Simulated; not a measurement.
# N6Mg6B2, a composed functional: a self-consistent calculation at fixed positions

Program: an electronic-structure code (development build), plane waves with its own PAW datasets. The cell is a known structure type with other elements put in, at an estimated volume, with no exact symmetry. It was generated, and needn't be a real material.

## Input

Lengths are in Å, energies in eV and positions fractional. Keys for the starting density, mixing and convergence are left out.

```yaml
crystal:
  lattice:
    - [1.78877126, 3.01882016, 0.02949674]
    - [-1.75208297, 2.99764365, 0.02879446]
    - [0.00317592, 0.15225316, 15.35792441]
  atoms:
    - { symbol: "N", position: [0.354209, 0.334415, 0.245814] }
    - { symbol: "N", position: [0.656507, 0.655994, 0.748303] }
    - { symbol: "N", position: [0.993306, 0.002378, 0.081221] }
    - { symbol: "N", position: [0.010376, 0.010083, 0.58109] }
    - { symbol: "N", position: [0.018717, 0.980425, 0.413424] }
    - { symbol: "N", position: [0.008, 0.006511, 0.915587] }
    - { symbol: Mg, position: [0.341513, 0.317076, 0.119102] }
    - { symbol: Mg, position: [0.656648, 0.673379, 0.619003] }
    - { symbol: Mg, position: [0.342125, 0.32015, 0.374595] }
    - { symbol: Mg, position: [0.669455, 0.653076, 0.87655] }
    - { symbol: Mg, position: [0.971861, 0.991939, 0.254307] }
    - { symbol: Mg, position: [0.99927, 0.997833, 0.74875] }
    - { symbol: B, position: [0.996636, 0.013064, 0.998654] }
    - { symbol: B, position: [0.973127, 0.029464, 0.50219] }
kpoints:
  mp_grid: { grid: [6, 6, 2], shift: [0.0, 0.0, 0.0] }
magnetization:
  spin_polarized: false
scf:
  occupations: { method: gaussian, width: 0.0574 }
  lower_state_search: "off"
hamiltonian:
  pseudopotentials: { kind: paw }
  xc: { exchange: rpbe, correlation: pbe }
basis:
  ecutwfc: 420
```

## Result

- Free energy: -14196.7707 eV per cell, -1014.0550 eV per atom (its zero depends on the PAW datasets)
- Energy extrapolated to zero smearing: -14196.7707 eV per cell
- Valence electrons: 96
- k-points at the start of the run: 40
- Spin: not polarised

Electrons near each atom are the smooth valence density's integral over a sphere (radii in Å: N 1.02, Mg 1.40, B 1.15). The spheres may overlap, only waves up to 11 Å⁻¹ are summed, and the values aren't ionic charges.

| Atom | Electrons |
|---|---|
| N 1 | 5.04 |
| N 2 | 5.03 |
| N 3 | 5.31 |
| N 4 | 5.38 |
| N 5 | 5.18 |
| N 6 | 5.31 |
| Mg 7 | 9.65 |
| Mg 8 | 9.61 |
| Mg 9 | 9.68 |
| Mg 10 | 9.64 |
| Mg 11 | 9.74 |
| Mg 12 | 9.67 |
| B 13 | 4.98 |
| B 14 | 4.82 |

Long-wave Fourier components of the smooth valence density, as its integral over the cell times exp(-iG·r), in electrons:

| h k l | d, Å | Re | Im |
|---|---|---|---|
| 0 0 1 | 15.356 | -0.13 | -0.10 |
| 0 0 2 | 7.678 | -12.2 | 0.30 |
| 0 0 3 | 5.119 | 1.07 | 0.30 |
| 0 0 4 | 3.839 | -11.7 | -2.52 |
| 0 0 5 | 3.071 | -1.20 | 0.79 |
| 1 0 0 | 3.067 | 11.8 | 1.21 |
| 0 1 0 | 3.035 | 14.0 | -0.81 |
| 1 0 1 | 3.014 | -21.3 | 0.80 |
| 1 1 0 | 3.008 | 14.0 | 0.37 |
| 1 0 -1 | 3.002 | 21.5 | -0.49 |
| 0 1 1 | 2.983 | -23.5 | -2.14 |
| 0 1 -1 | 2.972 | 22.1 | 0.07 |
| 1 1 1 | 2.962 | 25.5 | 1.20 |
| 1 1 -1 | 2.941 | -25.6 | -0.55 |

This state isn't known to be the ground state.
